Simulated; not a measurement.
# Cl12Ga4, RPBE: a self-consistent calculation at fixed positions

Program: an electronic-structure code (development build), plane waves with its own PAW datasets. The cell is a slab in vacuum. It was generated, and needn't be a real material.

## Input

Lengths are in Å, energies in eV and positions fractional. Keys for the starting density, mixing and convergence are left out.

```yaml
crystal:
  lattice:
    - [6.579642, 0.0, 0.0]
    - [0.278015, -9.449937, 0.0]
    - [0.0, 0.0, 22.04161862]
  atoms:
    - { symbol: Cl, position: [0.358876, 0.645642, 0.46181601] }
    - { symbol: Cl, position: [0.845281, 0.160558, 0.61436589] }
    - { symbol: Cl, position: [0.127978, 0.875953, 0.3873455] }
    - { symbol: Cl, position: [0.616974, 0.388996, 0.54217549] }
    - { symbol: Cl, position: [0.620764, 0.941631, 0.421548] }
    - { symbol: Cl, position: [0.108593, 0.457299, 0.57560926] }
    - { symbol: Cl, position: [0.864073, 0.573874, 0.42553862] }
    - { symbol: Cl, position: [0.357219, 0.087864, 0.58083473] }
    - { symbol: Cl, position: [0.998268, 0.195057, 0.45874021] }
    - { symbol: Cl, position: [0.49006, 0.711261, 0.61255885] }
    - { symbol: Cl, position: [0.488557, 0.320946, 0.38563411] }
    - { symbol: Cl, position: [0.975921, 0.828295, 0.54301205] }
    - { symbol: Ga, position: [0.438364, 0.790185, 0.3857602] }
    - { symbol: Ga, position: [0.934833, 0.302574, 0.5407276] }
    - { symbol: Ga, position: [0.055205, 0.723141, 0.46141425] }
    - { symbol: Ga, position: [0.525742, 0.238639, 0.61336584] }
kpoints:
  mp_grid: { grid: [3, 2, 1], shift: [0.5, 0.5, 0.0] }
magnetization:
  spin_polarized: false
scf:
  occupations: { method: fermi_dirac }
  lower_state_search: "off"
hamiltonian:
  pseudopotentials: { kind: paw }
  xc: rpbe
efield:
  axis: 3
  dipole_correction: true
basis:
  ecutwfc: 420
```

## Result

- Free energy: -28162.7837 eV per cell, -1760.1740 eV per atom (its zero depends on the PAW datasets)
- Energy extrapolated to zero smearing: -28162.5461 eV per cell
- Valence electrons: 136
- k-points at the start of the run: 3
- Spin: not polarised

Electrons near each atom are the smooth valence density's integral over a sphere (radii in Å: Cl 1.28, Ga 1.40). The spheres may overlap, only waves up to 11 Å⁻¹ are summed, and the values aren't ionic charges.

| Atom | Electrons |
|---|---|
| Cl 1 | 6.35 |
| Cl 2 | 6.33 |
| Cl 3 | 6.32 |
| Cl 4 | 6.31 |
| Cl 5 | 6.28 |
| Cl 6 | 6.33 |
| Cl 7 | 6.30 |
| Cl 8 | 6.35 |
| Cl 9 | 6.26 |
| Cl 10 | 6.03 |
| Cl 11 | 6.02 |
| Cl 12 | 6.26 |
| Ga 13 | 12.37 |
| Ga 14 | 12.77 |
| Ga 15 | 12.80 |
| Ga 16 | 12.51 |

Long-wave Fourier components of the smooth valence density, as its integral over the cell times exp(-iG·r), in electrons:

| h k l | d, Å | Re | Im |
|---|---|---|---|
| 0 0 1 | 22.042 | -116 | 0.48 |
| 0 0 2 | 11.021 | 67.3 | -0.84 |
| 0 1 0 | 9.450 | -2.71 | 0.39 |
| 0 1 1 | 8.685 | 27.7 | -2.96 |
| 0 1 -1 | 8.685 | -19.2 | 1.64 |
| 0 0 3 | 7.347 | -11.6 | 0.97 |
| 0 1 2 | 7.174 | -45.8 | 5.11 |
| 0 1 -2 | 7.174 | 30.2 | -2.52 |
| 1 0 0 | 6.577 | -0.99 | -1.44 |
| 1 0 1 | 6.302 | -11.3 | 0.47 |
| 1 0 -1 | 6.302 | 1.82 | 1.24 |
| 0 1 3 | 5.800 | 50.0 | -5.98 |
| 0 1 -3 | 5.800 | -28.1 | 2.22 |
| 1 0 2 | 5.648 | 28.0 | 1.18 |

This state isn't known to be the ground state.
